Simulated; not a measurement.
# Nd4Ni2O8, PBE: a self-consistent calculation at fixed positions

Program: an electronic-structure code (development build), plane waves with its own PAW datasets. The cell is strained, with displaced atoms. It was generated, and needn't be a real material.

## Input

Lengths are in Å, energies in eV and positions fractional. Keys for the starting density, mixing and convergence are left out.

```yaml
crystal:
  lattice:
    - [-5.365078, 0.008937, 0.002278]
    - [0.009275, -5.548787, -0.012013]
    - [2.679975, 0.00856, 6.02414]
  atoms:
    - { symbol: Nd, position: [0.365764, 0.018732, 0.72446], spin: 3.0 }
    - { symbol: Nd, position: [0.863847, 0.492371, 0.728952], spin: 3.0 }
    - { symbol: Nd, position: [0.642288, 0.9863, 0.278398], spin: 3.0 }
    - { symbol: Nd, position: [0.132927, 0.515321, 0.271538], spin: 3.0 }
    - { symbol: Ni, position: [0.993034, 0.004089, 0.989836], spin: 2.0 }
    - { symbol: Ni, position: [0.498182, 0.495417, 0.004018], spin: 2.0 }
    - { symbol: O, position: [0.736491, 0.751834, 0.978426] }
    - { symbol: O, position: [0.758703, 0.244131, 0.018269] }
    - { symbol: O, position: [0.265896, 0.249273, 0.022428] }
    - { symbol: O, position: [0.245398, 0.753307, 0.978635] }
    - { symbol: O, position: [0.184867, 0.91738, 0.367508] }
    - { symbol: O, position: [0.686605, 0.57641, 0.363969] }
    - { symbol: O, position: [0.815296, 0.07584, 0.636215] }
    - { symbol: O, position: [0.314997, 0.432506, 0.637404] }
  symmetry: { detect: false, time_reversal: true }
kpoints:
  mp_grid: { grid: [4, 3, 3], shift: [0.0, 0.5, 0.0] }
magnetization:
  spin_polarized: true
scf:
  occupations: { method: fermi_dirac }
  lower_state_search: "off"
hamiltonian:
  pseudopotentials: { kind: paw }
  xc: pbe
basis:
  ecutwfc: 420
```

## Result

- Free energy: -45557.8458 eV per cell, -3254.1318 eV per atom (its zero depends on the PAW datasets)
- Energy extrapolated to zero smearing: -45557.7287 eV per cell
- Valence electrons: 140
- k-points at the start of the run: 19
- Spin: collinear
- Total spin moment of the cell: about 12.1 μB

Electrons near each atom are the smooth valence density's integral over a sphere (radii in Å: Nd 1.40, Ni 1.38, O 0.95). The spheres may overlap, only waves up to 11 Å⁻¹ are summed, and the values aren't ionic charges. The spin moments are the program's own, from other spheres that don't overlap.

| Atom | Electrons | Spin moment, μB |
|---|---|---|
| Nd 1 | 11.62 | 2.86 |
| Nd 2 | 11.61 | 2.90 |
| Nd 3 | 11.62 | 2.86 |
| Nd 4 | 11.61 | 2.90 |
| Ni 5 | 18.25 | -1.17 |
| Ni 6 | 18.27 | 1.14 |
| O 7 | 5.73 | -0.04 |
| O 8 | 5.74 | -0.03 |
| O 9 | 5.74 | -0.03 |
| O 10 | 5.72 | -0.03 |
| O 11 | 5.65 | -0.10 |
| O 12 | 5.65 | 0.02 |
| O 13 | 5.66 | -0.12 |
| O 14 | 5.64 | 0.03 |

Long-wave Fourier components of the smooth valence density, as its integral over the cell times exp(-iG·r), in electrons:

| h k l | d, Å | Re | Im |
|---|---|---|---|
| 0 0 1 | 6.025 | 33.8 | 0.88 |
| 0 1 0 | 5.549 | 0.13 | -0.20 |
| 1 0 0 | 4.903 | -0.14 | 0.98 |
| 1 0 -1 | 4.900 | -0.41 | -0.44 |
| 0 1 -1 | 4.090 | -7.84 | -2.56 |
| 0 1 1 | 4.073 | 7.37 | 0.10 |
| 1 -1 0 | 3.683 | 14.9 | 0.81 |
| 1 -1 -1 | 3.675 | 15.9 | 0.07 |
| 1 1 -1 | 3.670 | 15.7 | 0.41 |
| 1 1 0 | 3.665 | 15.0 | 1.73 |
| 1 0 1 | 3.217 | -0.19 | 1.21 |
| 1 0 -2 | 3.214 | 0.25 | -2.40 |
| 0 0 2 | 3.013 | 16.8 | 1.47 |
| 1 -1 1 | 2.789 | 31.7 | 1.36 |

This state isn't known to be the ground state. An open f shell has many self-consistent states, and a run often ends in a higher one.
